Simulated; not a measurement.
# Au8Tl4Rb2, a composed functional: a self-consistent calculation at fixed positions

Program: an electronic-structure code (development build), plane waves with its own PAW datasets. The cell is a known structure type with other elements put in, then strained and with its atoms displaced. It was generated, and needn't be a real material.

## Input

Lengths are in Å, energies in eV and positions fractional. Keys for the starting density, mixing and convergence are left out.

```yaml
crystal:
  lattice:
    - [-4.547344, 4.525019, 4.184587]
    - [4.4539, -4.551142, 4.112699]
    - [4.501137, 4.504935, -4.212482]
  atoms:
    - { symbol: Au, position: [0.008604, 0.466237, 0.824166] }
    - { symbol: Au, position: [0.44641, 0.693967, 0.483516] }
    - { symbol: Au, position: [0.661247, 0.160454, 0.20249] }
    - { symbol: Au, position: [0.166975, 0.034917, 0.506186] }
    - { symbol: Au, position: [0.518189, 0.340964, 0.51945] }
    - { symbol: Au, position: [0.025006, 0.504621, 0.204402] }
    - { symbol: Au, position: [0.800338, 0.000858, 0.475271] }
    - { symbol: Au, position: [0.317583, 0.841114, 0.804382] }
    - { symbol: Tl, position: [0.663564, 0.145878, 0.808119] }
    - { symbol: Tl, position: [0.155322, 0.327996, 0.504512] }
    - { symbol: Tl, position: [0.366589, 0.881468, 0.20863] }
    - { symbol: Tl, position: [0.860364, 0.680076, 0.501876] }
    - { symbol: Rb, position: [0.257685, 0.299233, 0.980611] }
    - { symbol: Rb, position: [0.768803, 0.738585, 0.009207] }
kpoints:
  mp_grid: { grid: [3, 3, 3], shift: [0.0, 0.0, 0.5] }
magnetization:
  spin_polarized: false
scf:
  occupations: { method: fermi_dirac }
  lower_state_search: "off"
hamiltonian:
  pseudopotentials: { kind: paw }
  xc: { exchange: rpw86, correlation: pbe }
basis:
  ecutwfc: 420
```

## Result

- Free energy: -158543.6443 eV per cell, -11324.5460 eV per atom (its zero depends on the PAW datasets)
- Energy extrapolated to zero smearing: -158543.5644 eV per cell
- Valence electrons: 222
- k-points at the start of the run: 14
- Spin: not polarised

Electrons near each atom are the smooth valence density's integral over a sphere (radii in Å: Au 1.40, Tl 1.40, Rb 1.40). The spheres may overlap, only waves up to 11 Å⁻¹ are summed, and the values aren't ionic charges.

| Atom | Electrons |
|---|---|
| Au 1 | 17.87 |
| Au 2 | 17.88 |
| Au 3 | 17.97 |
| Au 4 | 18.19 |
| Au 5 | 17.86 |
| Au 6 | 17.86 |
| Au 7 | 17.99 |
| Au 8 | 17.84 |
| Tl 9 | 11.40 |
| Tl 10 | 11.69 |
| Tl 11 | 11.51 |
| Tl 12 | 11.35 |
| Rb 13 | 7.53 |
| Rb 14 | 7.49 |

Long-wave Fourier components of the smooth valence density, as its integral over the cell times exp(-iG·r), in electrons:

| h k l | d, Å | Re | Im |
|---|---|---|---|
| 1 -1 0 | 6.391 | -40.6 | 10.0 |
| 0 0 1 | 6.325 | -45.1 | -2.43 |
| 1 0 -1 | 6.154 | -3.80 | 0.05 |
| 0 1 -1 | 6.128 | -9.91 | 3.09 |
| 1 0 0 | 6.089 | -0.75 | -6.27 |
| 0 1 0 | 6.018 | 5.26 | -5.90 |
| 1 -1 1 | 4.515 | -40.6 | 0.77 |
| 1 -1 -1 | 4.476 | -48.7 | -5.30 |
| 1 1 -1 | 4.148 | -37.6 | -2.82 |
| 2 -1 -1 | 3.648 | 8.35 | 12.2 |
| 2 -1 0 | 3.644 | -3.27 | 2.38 |
| 0 1 -2 | 3.636 | 11.7 | -0.56 |
| 1 -2 1 | 3.632 | -28.1 | -20.2 |
| 1 0 -2 | 3.631 | -9.66 | -5.24 |

This state isn't known to be the ground state.
